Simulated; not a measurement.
# Ca3Mo2O8, PBE: a self-consistent calculation at fixed positions

Program: an electronic-structure code (development build), plane waves with its own PAW datasets. The cell is a known structure type with other elements put in, then strained and with its atoms displaced. It was generated, and needn't be a real material.

## Input

Lengths are in Å, energies in eV and positions fractional. Keys for the starting density, mixing and convergence are left out.

```yaml
crystal:
  lattice:
    - [-0.004552, 5.550673, 0.04699]
    - [5.001878, -2.779389, -0.064878]
    - [-1.634659, 2.722182, -6.57483]
  atoms:
    - { symbol: Ca, position: [0.992817, 0.005153, 0.998709] }
    - { symbol: Ca, position: [0.801174, 0.198869, 0.602174] }
    - { symbol: Ca, position: [0.194208, 0.794636, 0.4034] }
    - { symbol: Mo, position: [0.589036, 0.400643, 0.212576] }
    - { symbol: Mo, position: [0.403001, 0.595052, 0.787097] }
    - { symbol: O, position: [0.737518, 0.763227, 0.296252] }
    - { symbol: O, position: [0.264477, 0.23199, 0.706954] }
    - { symbol: O, position: [0.670161, 0.299321, 0.953664] }
    - { symbol: O, position: [0.330982, 0.697371, 0.039014] }
    - { symbol: O, position: [0.784985, 0.734821, 0.702557] }
    - { symbol: O, position: [0.756746, 0.267668, 0.299573] }
    - { symbol: O, position: [0.215736, 0.272956, 0.307945] }
    - { symbol: O, position: [0.240457, 0.72488, 0.691572] }
kpoints:
  mp_grid: { grid: [4, 4, 3], shift: [0.5, 0.5, 0.0] }
magnetization:
  spin_polarized: false
scf:
  occupations: { method: fermi_dirac }
  lower_state_search: "off"
hamiltonian:
  pseudopotentials: { kind: paw }
  xc: pbe
basis:
  ecutwfc: 420
```

## Result

- Free energy: -19911.8470 eV per cell, -1531.6805 eV per atom (its zero depends on the PAW datasets)
- Energy extrapolated to zero smearing: -19911.6998 eV per cell
- Valence electrons: 106
- k-points at the start of the run: 24
- Spin: not polarised

Electrons near each atom are the smooth valence density's integral over a sphere (radii in Å: Ca 1.40, Mo 1.40, O 0.95). The spheres may overlap, only waves up to 11 Å⁻¹ are summed, and the values aren't ionic charges.

| Atom | Electrons |
|---|---|
| Ca 1 | 8.36 |
| Ca 2 | 8.40 |
| Ca 3 | 8.40 |
| Mo 4 | 14.63 |
| Mo 5 | 14.70 |
| O 6 | 5.76 |
| O 7 | 5.77 |
| O 8 | 5.82 |
| O 9 | 5.86 |
| O 10 | 5.74 |
| O 11 | 5.73 |
| O 12 | 5.76 |
| O 13 | 5.73 |

Long-wave Fourier components of the smooth valence density, as its integral over the cell times exp(-iG·r), in electrons:

| h k l | d, Å | Re | Im |
|---|---|---|---|
| 0 0 1 | 6.611 | 0.54 | 0.64 |
| 0 1 0 | 4.863 | -10.5 | -0.41 |
| 1 0 0 | 4.720 | -8.36 | 0.03 |
| 1 -1 1 | 4.694 | -8.40 | 0.33 |
| 0 1 -1 | 4.440 | 7.71 | -0.81 |
| 1 -1 0 | 4.398 | 5.69 | 0.96 |
| 1 0 1 | 4.343 | 4.59 | 1.03 |
| 0 1 1 | 3.544 | -11.8 | -0.27 |
| 1 0 -1 | 3.481 | -15.4 | 0.53 |
| 1 -1 2 | 3.433 | -15.0 | 1.30 |
| 0 0 2 | 3.305 | -20.0 | 0.57 |
| 1 -1 -1 | 3.104 | 18.9 | 0.54 |
| 0 1 -2 | 3.087 | 20.2 | 0.88 |
| 1 0 2 | 3.058 | 18.2 | -0.36 |

This state isn't known to be the ground state.
